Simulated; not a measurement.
# YPd2Si, ωPBEh: a self-consistent calculation at fixed positions

Program: an electronic-structure code (development build), plane waves with its own PAW datasets. The cell is a known structure type with other elements put in, at an estimated volume. It was generated, and needn't be a real material.

## Input

Lengths are in Å, energies in eV and positions fractional. Keys for the starting density, mixing and convergence are left out.

```yaml
crystal:
  lattice:
    - [0.0, 3.246294, 3.246294]
    - [3.246294, 0.0, 3.246294]
    - [3.246294, 3.246294, 0.0]
  atoms:
    - { symbol: "Y", position: [0.5, 0.5, 0.5] }
    - { symbol: Pd, position: [0.25, 0.25, 0.25] }
    - { symbol: Pd, position: [0.75, 0.75, 0.75] }
    - { symbol: Si, position: [0.0, 0.0, 0.0] }
kpoints:
  mp_grid: { grid: [3, 3, 3], shift: [0, 0, 0] }
magnetization:
  spin_polarized: false
scf:
  occupations: { method: fermi_dirac }
hamiltonian:
  pseudopotentials: { kind: paw }
  xc: wpbeh
basis:
  ecutwfc: 420
```

## Result

The hybrid ran on the mesh above. Its free energy and density were then corrected to a 5×5×5 mesh, by adding the change that a PBE run showed between the two meshes.

- Free energy: -18435.9782 eV per cell, -4608.9946 eV per atom (its zero depends on the PAW datasets)
- Valence electrons: 51
- k-points at the start of the run: 4
- Spin: not polarised

Electrons near each atom are the smooth valence density's integral over a sphere (radii in Å: Y 1.40, Pd 1.40, Si 1.40). The spheres may overlap, only waves up to 11 Å⁻¹ are summed, and the values aren't ionic charges.

| Atom | Electrons |
|---|---|
| Y 1 | 9.02 |
| Pd 2 | 17.44 |
| Pd 3 | 17.44 |
| Si 4 | 3.17 |

Long-wave Fourier components of the smooth valence density, as the integral over the cell of the density times exp(-iG·r), in electrons:

| h k l | d, Å | Re | Im |
|---|---|---|---|
| 0 1 0 | 3.748 | -4.80 | 0.00 |
| 1 0 0 | 3.748 | -4.80 | 0.00 |
| 0 0 1 | 3.748 | -4.80 | 0.00 |
| 1 1 1 | 3.748 | -4.80 | 0.00 |
| 1 1 0 | 3.246 | -17.8 | 0.00 |
| 0 1 1 | 3.246 | -17.8 | 0.00 |
| 1 0 1 | 3.246 | -17.8 | 0.00 |
| 1 -1 0 | 2.296 | 21.7 | 0.00 |
| 0 1 -1 | 2.296 | 21.7 | 0.00 |
| 1 0 -1 | 2.296 | 21.7 | 0.00 |
| 1 2 1 | 2.296 | 21.7 | 0.00 |
| 2 1 1 | 2.296 | 21.7 | 0.00 |
| 1 1 2 | 2.296 | 21.7 | 0.00 |
| 1 2 0 | 1.958 | -2.76 | 0.00 |

This state isn't known to be the ground state.
